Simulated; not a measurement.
# Te3, r2SCAN: a self-consistent calculation at fixed positions

Program: an electronic-structure code (development build), plane waves with its own PAW datasets. The cell matches entry 1531230 of the Crystallography Open Database, at 1.032 times its volume per atom.

## Input

Lengths are in Å, energies in eV and positions fractional. Keys for the starting density, mixing and convergence are left out.

```yaml
crystal:
  lattice:
    - [2.25277, 3.90191, 0.0]
    - [-2.25277, 3.90191, 0.0]
    - [0.0, 0.0, 5.988183]
  atoms:
    - { symbol: Te, position: [0.745, 0.255, 0.3333] }
    - { symbol: Te, position: [0.0, 0.745, 0.66663] }
    - { symbol: Te, position: [0.255, 0.0, 0.99997] }
kpoints:
  mp_grid: { grid: [5, 5, 3], shift: [0.0, 0.0, 0.0] }
magnetization:
  spin_polarized: false
scf:
  occupations: { method: fermi_dirac }
  lower_state_search: "off"
hamiltonian:
  pseudopotentials: { kind: paw }
  xc: r2scan
basis:
  ecutwfc: 500
```

## Result

- Free energy: -20984.4501 eV per cell, -6994.8167 eV per atom (its zero depends on the PAW datasets)
- Energy extrapolated to zero smearing: -20984.4496 eV per cell
- Valence electrons: 48
- k-points at the start of the run: 12
- Spin: not polarised

Electrons near each atom are the smooth valence density's integral over a sphere (radii in Å: Te 1.40). The spheres may overlap, only waves up to 11 Å⁻¹ are summed, and the values aren't ionic charges.

| Atom | Electrons |
|---|---|
| Te 1 | 14.00 |
| Te 2 | 14.00 |
| Te 3 | 14.00 |

Long-wave Fourier components of the smooth valence density, as its integral over the cell times exp(-iG·r), in electrons:

| h k l | d, Å | Re | Im |
|---|---|---|---|
| 0 1 0 | 3.902 | 10.5 | 0.00 |
| 1 0 0 | 3.902 | 10.5 | 0.00 |
| 1 1 0 | 3.902 | 10.5 | 0.00 |
| 0 1 1 | 3.269 | -6.97 | 0.00 |
| 0 1 -1 | 3.269 | 27.7 | -0.01 |
| 1 0 1 | 3.269 | 3.49 | -6.04 |
| 1 0 -1 | 3.269 | -13.8 | -24.0 |
| 1 1 1 | 3.269 | -13.8 | -24.0 |
| 1 1 -1 | 3.269 | 3.49 | -6.04 |
| 0 1 2 | 2.375 | 20.5 | 0.01 |
| 0 1 -2 | 2.375 | -5.35 | 0.00 |
| 1 0 2 | 2.375 | -10.3 | -17.8 |
| 1 0 -2 | 2.375 | 2.67 | -4.63 |
| 1 1 2 | 2.375 | 2.68 | -4.63 |

This state isn't known to be the ground state.
